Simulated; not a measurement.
# Pd6Ta2, PBE: a self-consistent calculation at fixed positions

Program: an electronic-structure code (development build), plane waves with its own PAW datasets. The cell is strained, with displaced atoms. It was generated, and needn't be a real material.

## Input

Lengths are in Å, energies in eV and positions fractional. Keys for the starting density, mixing and convergence are left out.

```yaml
crystal:
  lattice:
    - [-2.006301, 5.776829, 3.868234]
    - [3.8945, -0.02554, -0.020174]
    - [1.955221, 1.94391, -3.919777]
  atoms:
    - { symbol: Pd, position: [0.391818, 0.271609, 0.841283] }
    - { symbol: Pd, position: [0.8944, 0.286447, 0.366186] }
    - { symbol: Pd, position: [0.115351, 0.742019, 0.69722] }
    - { symbol: Pd, position: [0.586353, 0.748762, 0.10487] }
    - { symbol: Ta, position: [0.962412, 0.983328, 0.963723] }
    - { symbol: Ta, position: [0.519618, 0.004714, 0.529863] }
    - { symbol: Pd, position: [0.268338, 0.514491, 0.301802] }
    - { symbol: Pd, position: [0.746981, 0.572308, 0.701892] }
kpoints:
  mp_grid: { grid: [3, 5, 4], shift: [0.5, 0.0, 0.0] }
magnetization:
  spin_polarized: false
scf:
  occupations: { method: fermi_dirac, width: 0.0118 }
  lower_state_search: "off"
hamiltonian:
  pseudopotentials: { kind: paw }
  xc: pbe
basis:
  ecutwfc: 420
```

## Result

- Free energy: -61702.0728 eV per cell, -7712.7591 eV per atom (its zero depends on the PAW datasets)
- Energy extrapolated to zero smearing: -61702.0720 eV per cell
- Valence electrons: 134
- k-points at the start of the run: 31
- Spin: not polarised

Electrons near each atom are the smooth valence density's integral over a sphere (radii in Å: Pd 1.40, Ta 1.40). The spheres may overlap, only waves up to 11 Å⁻¹ are summed, and the values aren't ionic charges.

| Atom | Electrons |
|---|---|
| Pd 1 | 17.80 |
| Pd 2 | 17.64 |
| Pd 3 | 17.65 |
| Pd 4 | 17.79 |
| Ta 5 | 11.35 |
| Ta 6 | 11.46 |
| Pd 7 | 17.67 |
| Pd 8 | 17.90 |

Long-wave Fourier components of the smooth valence density, as the integral over the cell of the density times exp(-iG·r), in electrons:

| h k l | d, Å | Re | Im |
|---|---|---|---|
| 1 0 0 | 6.881 | -4.05 | 1.44 |
| 0 0 1 | 4.337 | -4.08 | 10.1 |
| 1 0 -1 | 3.896 | -8.84 | -1.99 |
| 1 -1 -1 | 3.498 | -18.8 | -7.36 |
| 1 0 1 | 3.478 | -9.09 | 0.79 |
| 0 1 0 | 3.469 | -14.7 | 7.88 |
| 2 0 0 | 3.440 | 2.06 | 4.97 |
| 1 -1 0 | 3.408 | 3.17 | 4.15 |
| 0 1 1 | 3.387 | 1.20 | 10.7 |
| 2 -1 -1 | 2.905 | 0.14 | 3.18 |
| 2 0 -1 | 2.877 | 3.58 | -2.20 |
| 1 1 0 | 2.858 | -2.56 | 2.38 |
| 2 -1 0 | 2.760 | -10.6 | -0.35 |
| 1 1 1 | 2.723 | -10.9 | -2.59 |

This state isn't known to be the ground state.
